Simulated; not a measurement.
# Sr4Sn2S8, PBE: a self-consistent calculation at fixed positions

Program: an electronic-structure code (development build), plane waves with its own PAW datasets. The cell matches entry 1536641 of the Crystallography Open Database, at 0.972 times its volume per atom.

## Input

Lengths are in Å, energies in eV and positions fractional. Keys for the starting density, mixing and convergence are left out.

```yaml
crystal:
  lattice:
    - [-9.883695, 0.0, 0.0]
    - [0.0, -5.107286, 3.587731]
    - [0.0, 5.107286, 3.587731]
  atoms:
    - { symbol: Sr, position: [0.0, 0.20747, 0.20747] }
    - { symbol: Sr, position: [0.5, 0.20747, 0.20747] }
    - { symbol: Sr, position: [0.75, 0.47938, 0.85786] }
    - { symbol: Sr, position: [0.25, 0.85786, 0.47938] }
    - { symbol: Sn, position: [0.75, 0.90394, 0.45694] }
    - { symbol: Sn, position: [0.25, 0.45694, 0.90394] }
    - { symbol: S, position: [0.9438, 0.09856, 0.64564] }
    - { symbol: S, position: [0.0562, 0.64564, 0.09856] }
    - { symbol: S, position: [0.5562, 0.09856, 0.64564] }
    - { symbol: S, position: [0.4438, 0.64564, 0.09856] }
    - { symbol: S, position: [0.75, 0.5092, 0.3848] }
    - { symbol: S, position: [0.25, 0.3848, 0.5092] }
    - { symbol: S, position: [0.75, 0.9522, 0.0936] }
    - { symbol: S, position: [0.25, 0.0936, 0.9522] }
kpoints:
  mp_grid: { grid: [2, 3, 3], shift: [0.0, 0.0, 0.0] }
magnetization:
  spin_polarized: false
scf:
  occupations: { method: fermi_dirac }
  lower_state_search: "off"
hamiltonian:
  pseudopotentials: { kind: paw }
  xc: pbe
basis:
  ecutwfc: 420
```

## Result

- Free energy: -33461.1604 eV per cell, -2390.0829 eV per atom (its zero depends on the PAW datasets)
- Energy extrapolated to zero smearing: -33461.1604 eV per cell
- Valence electrons: 116
- k-points at the start of the run: 8
- Spin: not polarised

Electrons near each atom are the smooth valence density's integral over a sphere (radii in Å: Sr 1.40, Sn 1.40, S 1.32). The spheres may overlap, only waves up to 11 Å⁻¹ are summed, and the values aren't ionic charges.

| Atom | Electrons |
|---|---|
| Sr 1 | 8.04 |
| Sr 2 | 8.04 |
| Sr 3 | 8.03 |
| Sr 4 | 8.03 |
| Sn 5 | 12.53 |
| Sn 6 | 12.53 |
| S 7 | 5.37 |
| S 8 | 5.37 |
| S 9 | 5.37 |
| S 10 | 5.37 |
| S 11 | 5.41 |
| S 12 | 5.41 |
| S 13 | 5.45 |
| S 14 | 5.45 |

Long-wave Fourier components of the smooth valence density, as its integral over the cell times exp(-iG·r), in electrons:

| h k l | d, Å | Re | Im |
|---|---|---|---|
| 0 0 1 | 5.872 | 1.88 | -8.57 |
| 0 1 0 | 5.872 | 1.88 | -8.57 |
| 0 1 -1 | 5.107 | -22.3 | 0.00 |
| 1 0 1 | 5.048 | 5.60 | -12.2 |
| 1 0 -1 | 5.048 | -5.60 | -12.2 |
| 1 1 0 | 5.048 | -5.60 | 12.2 |
| 1 -1 0 | 5.048 | 5.60 | 12.2 |
| 2 0 0 | 4.942 | -26.2 | 0.00 |
| 1 1 -1 | 4.537 | -1.36 | 0.00 |
| 1 -1 1 | 4.537 | 1.36 | 0.00 |
| 2 0 1 | 3.781 | 7.52 | -13.5 |
| 2 0 -1 | 3.781 | 7.52 | 13.5 |
| 2 1 0 | 3.781 | 7.52 | -13.5 |
| 2 -1 0 | 3.781 | 7.52 | 13.5 |

This state isn't known to be the ground state.
